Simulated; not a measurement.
# Dy2O12H6C6, r2SCAN +U: a self-consistent calculation at fixed positions

Program: an electronic-structure code (development build), plane waves with its own PAW datasets. The cell is a crystal's, with a point defect. It was generated, and needn't be a real material.

## Input

Lengths are in Å, energies in eV and positions fractional. Keys for the starting density, mixing and convergence are left out.

```yaml
crystal:
  lattice:
    - [5.263128, 9.279029, -0.023991]
    - [-0.00809, -0.005883, 4.056893]
    - [5.270881, -3.093968, -1.358471]
  atoms:
    - { symbol: Dy, position: [0.001893, 0.063001, 0.00024], spin: 5.0 }
    - { symbol: Dy, position: [0.498692, 0.581616, 0.501031], spin: -5.0 }
    - { symbol: O, position: [0.196978, 0.989075, 0.79939] }
    - { symbol: O, position: [0.70218, 0.486799, 0.307626] }
    - { symbol: O, position: [0.299446, 0.489982, 0.302199] }
    - { symbol: O, position: [0.802009, 0.978984, 0.792] }
    - { symbol: O, position: [0.00225, 0.176152, 0.401938] }
    - { symbol: O, position: [0.499494, 0.68136, 0.901036] }
    - { symbol: O, position: [0.373171, 0.110182, 0.623455] }
    - { symbol: O, position: [0.870637, 0.596295, 0.129336] }
    - { symbol: O, position: [0.121143, 0.602641, 0.129637] }
    - { symbol: O, position: [0.628223, 0.107285, 0.619744] }
    - { symbol: H, position: [0.998608, 0.479439, 0.743075] }
    - { symbol: O, position: [0.500568, 0.970311, 0.249646] }
    - { symbol: C, position: [0.268161, 0.192503, 0.729085] }
    - { symbol: C, position: [0.766592, 0.69585, 0.23582] }
    - { symbol: C, position: [0.235795, 0.698231, 0.22695] }
    - { symbol: C, position: [0.731489, 0.195146, 0.735218] }
    - { symbol: C, position: [0.499617, 0.952057, 0.035227] }
    - { symbol: C, position: [0.002896, 0.454964, 0.540995] }
    - { symbol: H, position: [0.240479, 0.465884, 0.759895] }
    - { symbol: O, position: [0.737811, 0.949226, 0.262541] }
    - { symbol: H, position: [0.260001, 0.960107, 0.253854] }
    - { symbol: H, position: [0.759466, 0.448977, 0.764028] }
    - { symbol: H, position: [0.496533, 0.190853, 0.972564] }
    - { symbol: H, position: [0.000197, 0.699489, 0.478126] }
kpoints:
  mp_grid: { grid: [2, 5, 3], shift: [0.0, 0.0, 0.0] }
magnetization:
  spin_polarized: true
scf:
  occupations: { method: fermi_dirac, width: 0.0169 }
hamiltonian:
  pseudopotentials: { kind: paw }
  xc: r2scan
  hubbard:
    projectors: all-electron-ortho-atomic
    sites: [{ species: Dy, l: f, u_eff: 2.06 }]
total_charge: -2
basis:
  ecutwfc: 500
```

## Result

- Free energy: -29651.6630 eV per cell, -1140.4486 eV per atom (its zero depends on the PAW datasets)
- Energy extrapolated to zero smearing: -29651.6556 eV per cell
- Valence electrons: 144
- k-points at the start of the run: 16
- Spin: collinear
- Total spin moment of the cell: about -1.1 μB

Electrons near each atom are the smooth valence density's integral over a sphere (radii in Å: Dy 1.40, O 0.95, H 0.66, C 1.06). The spheres may overlap, only waves up to 11 Å⁻¹ are summed, and the values aren't ionic charges. The spin moments are the program's own, from other spheres that don't overlap.

| Atom | Electrons | Spin moment, μB |
|---|---|---|
| Dy 1 | 17.78 | 4.39 |
| Dy 2 | 17.73 | -4.55 |
| O 3 | 5.98 | 0.00 |
| O 4 | 6.08 | 0.01 |
| O 5 | 6.01 | 0.00 |
| O 6 | 5.99 | -0.01 |
| O 7 | 5.97 | -0.12 |
| O 8 | 6.05 | 0.00 |
| O 9 | 5.94 | -0.01 |
| O 10 | 5.98 | -0.01 |
| O 11 | 5.87 | -0.01 |
| O 12 | 5.94 | 0.00 |
| H 13 | 0.76 | 0.01 |
| O 14 | 5.92 | 0.00 |
| C 15 | 5.31 | -0.01 |
| C 16 | 7.25 | 0.00 |
| C 17 | 5.24 | -0.01 |
| C 18 | 5.41 | 0.00 |
| C 19 | 5.44 | 0.00 |
| C 20 | 4.71 | -0.13 |
| H 21 | 0.85 | 0.00 |
| O 22 | 6.45 | 0.00 |
| H 23 | 0.91 | 0.00 |
| H 24 | 0.94 | 0.00 |
| H 25 | 0.85 | 0.00 |
| H 26 | 0.81 | 0.01 |

Long-wave Fourier components of the smooth valence density, as its integral over the cell times exp(-iG·r), in electrons:

| h k l | d, Å | Re | Im |
|---|---|---|---|
| 1 0 0 | 10.666 | -4.98 | 4.87 |
| 0 0 1 | 6.110 | -1.52 | -9.71 |
| 1 0 -1 | 5.337 | 24.7 | 3.34 |
| 2 0 0 | 5.333 | 20.2 | -0.98 |
| 1 0 1 | 5.267 | 34.5 | -4.88 |
| 2 0 -1 | 4.049 | 1.64 | -0.40 |
| 2 0 1 | 3.988 | 0.19 | 0.07 |
| 0 1 0 | 3.959 | 8.77 | 3.65 |
| 1 -1 0 | 3.721 | 14.6 | 16.4 |
| 0 1 -1 | 3.712 | 7.00 | -12.4 |
| 1 1 0 | 3.703 | 11.6 | -8.99 |
| 3 0 0 | 3.555 | -2.93 | -6.24 |
| 1 1 -1 | 3.508 | -1.84 | -5.57 |
| 1 -1 1 | 3.504 | 5.16 | 1.93 |

This state isn't known to be the ground state. An open f shell has many self-consistent states, and a run often ends in a higher one.
